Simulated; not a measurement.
# PdCoO2, a composed functional: a self-consistent calculation at fixed positions

Program: an electronic-structure code (development build), plane waves with its own PAW datasets. The cell is strained, with displaced atoms. It was generated, and needn't be a real material.

## Input

Lengths are in Å, energies in eV and positions fractional. Keys for the starting density, mixing and convergence are left out.

```yaml
crystal:
  lattice:
    - [1.415087, 2.456118, 0.001847]
    - [-1.374199, 2.432512, -0.007846]
    - [0.006676, -1.6368, 5.909182]
  atoms:
    - { symbol: Pd, position: [0.958913, 0.065739, 0.008557] }
    - { symbol: Co, position: [0.557161, 0.497312, 0.48402] }
    - { symbol: O, position: [0.150326, 0.130621, 0.33913] }
    - { symbol: O, position: [0.871956, 0.812413, 0.675032] }
kpoints:
  mp_grid: { grid: [5, 5, 2], shift: [0, 0, 0] }
magnetization:
  spin_polarized: false
scf:
  occupations: { method: fermi_dirac, width: 0.0245 }
hamiltonian:
  pseudopotentials: { kind: paw }
  xc: { exchange: pbe, correlation: pbe, exx: { coeff: 0.33 } }
basis:
  ecutwfc: 420
```

## Result

The hybrid ran on the mesh above. Its free energy and density were then corrected to a 7×7×3 mesh, by adding the change that a PBE run showed between the two meshes.

- Free energy: -13231.4828 eV per cell, -3307.8707 eV per atom (its zero depends on the PAW datasets)
- Valence electrons: 47
- k-points at the start of the run: 26
- Spin: not polarised

Electrons near each atom are the smooth valence density's integral over a sphere (radii in Å: Pd 1.40, Co 1.39, O 0.95). The spheres may overlap, only waves up to 11 Å⁻¹ are summed, and the values aren't ionic charges.

| Atom | Electrons |
|---|---|
| Pd 1 | 17.49 |
| Co 2 | 18.47 |
| O 3 | 5.91 |
| O 4 | 5.85 |

Long-wave Fourier components of the smooth valence density, as its integral over the cell times exp(-iG·r), in electrons:

| h k l | d, Å | Re | Im |
|---|---|---|---|
| 0 0 1 | 5.907 | -4.95 | -2.11 |
| 0 0 2 | 2.954 | 19.1 | 1.57 |
| 1 1 -1 | 2.422 | 6.73 | 4.92 |
| 1 0 0 | 2.419 | 3.59 | 5.91 |
| 0 1 0 | 2.381 | 1.51 | -3.20 |
| 1 1 0 | 2.354 | 17.0 | -5.24 |
| 1 0 -1 | 2.350 | 20.9 | -2.05 |
| 0 1 -1 | 2.325 | 22.4 | -3.29 |
| 1 1 -2 | 2.142 | 12.4 | -6.50 |
| 1 0 1 | 2.142 | 11.3 | -0.20 |
| 0 1 1 | 2.107 | 10.6 | -3.31 |
| 1 1 1 | 2.010 | -6.08 | 0.42 |
| 1 0 -2 | 2.005 | -7.15 | 7.68 |
| 0 1 -2 | 1.997 | -8.11 | -2.05 |

This state isn't known to be the ground state.
